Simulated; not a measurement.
# Lu2Si2O7, r2SCAN: a self-consistent calculation at fixed positions

Program: an electronic-structure code (development build), plane waves with its own PAW datasets. The cell is a known structure type with other elements put in, at an estimated volume. It was generated, and needn't be a real material.

## Input

Lengths are in Å, energies in eV and positions fractional. Keys for the starting density, mixing and convergence are left out.

```yaml
crystal:
  lattice:
    - [3.389367, 4.42583, 0.0]
    - [3.389367, -4.42583, 0.0]
    - [0.952372, 0.0, -4.566702]
  atoms:
    - { symbol: Lu, position: [0.69345, 0.30655, 0.5] }
    - { symbol: Lu, position: [0.30655, 0.69345, 0.5] }
    - { symbol: Si, position: [0.2186, 0.2186, 0.087] }
    - { symbol: Si, position: [0.7814, 0.7814, 0.913] }
    - { symbol: O, position: [0.3804, 0.3804, 0.787] }
    - { symbol: O, position: [0.6196, 0.6196, 0.213] }
    - { symbol: O, position: [0.0, 0.0, 0.0] }
    - { symbol: O, position: [0.3862, 0.0852, 0.2787] }
    - { symbol: O, position: [0.9148, 0.6138, 0.7213] }
    - { symbol: O, position: [0.6138, 0.9148, 0.7213] }
    - { symbol: O, position: [0.0852, 0.3862, 0.2787] }
kpoints:
  mp_grid: { grid: [4, 4, 4], shift: [0.0, 0.0, 0.5] }
magnetization:
  spin_polarized: false
scf:
  occupations: { method: fermi_dirac }
  lower_state_search: "off"
hamiltonian:
  pseudopotentials: { kind: paw }
  xc: r2scan
total_charge: 1
basis:
  ecutwfc: 500
```

## Result

- Free energy: -34773.1490 eV per cell, -3161.1954 eV per atom (its zero depends on the PAW datasets)
- Energy extrapolated to zero smearing: -34773.0346 eV per cell
- Valence electrons: 99
- k-points at the start of the run: 20
- Spin: not polarised

Electrons near each atom are the smooth valence density's integral over a sphere (radii in Å: Lu 1.40, Si 1.40, O 0.95). The spheres may overlap, only waves up to 11 Å⁻¹ are summed, and the values aren't ionic charges.

| Atom | Electrons |
|---|---|
| Lu 1 | 22.93 |
| Lu 2 | 22.93 |
| Si 3 | 7.43 |
| Si 4 | 7.43 |
| O 5 | 5.88 |
| O 6 | 5.88 |
| O 7 | 5.98 |
| O 8 | 5.86 |
| O 9 | 5.86 |
| O 10 | 5.86 |
| O 11 | 5.86 |

Long-wave Fourier components of the smooth valence density, as its integral over the cell times exp(-iG·r), in electrons:

| h k l | d, Å | Re | Im |
|---|---|---|---|
| 0 1 0 | 5.310 | -15.4 | 0.00 |
| 1 0 0 | 5.310 | -15.4 | 0.00 |
| 0 0 1 | 4.567 | -33.7 | 0.00 |
| 1 -1 0 | 4.426 | -17.6 | 0.00 |
| 0 1 1 | 3.781 | 10.6 | 0.00 |
| 1 0 1 | 3.781 | 10.6 | 0.00 |
| 1 1 0 | 3.318 | 20.4 | 0.00 |
| 0 1 -1 | 3.212 | 21.4 | 0.00 |
| 1 0 -1 | 3.212 | 21.4 | 0.00 |
| 1 -1 1 | 3.178 | 36.5 | 0.00 |
| 1 -1 -1 | 3.178 | 36.5 | 0.00 |
| 1 1 1 | 2.990 | -40.2 | 0.00 |
| 1 -2 0 | 2.696 | 25.1 | 0.00 |
| 2 -1 0 | 2.696 | 25.1 | 0.00 |

This state isn't known to be the ground state.
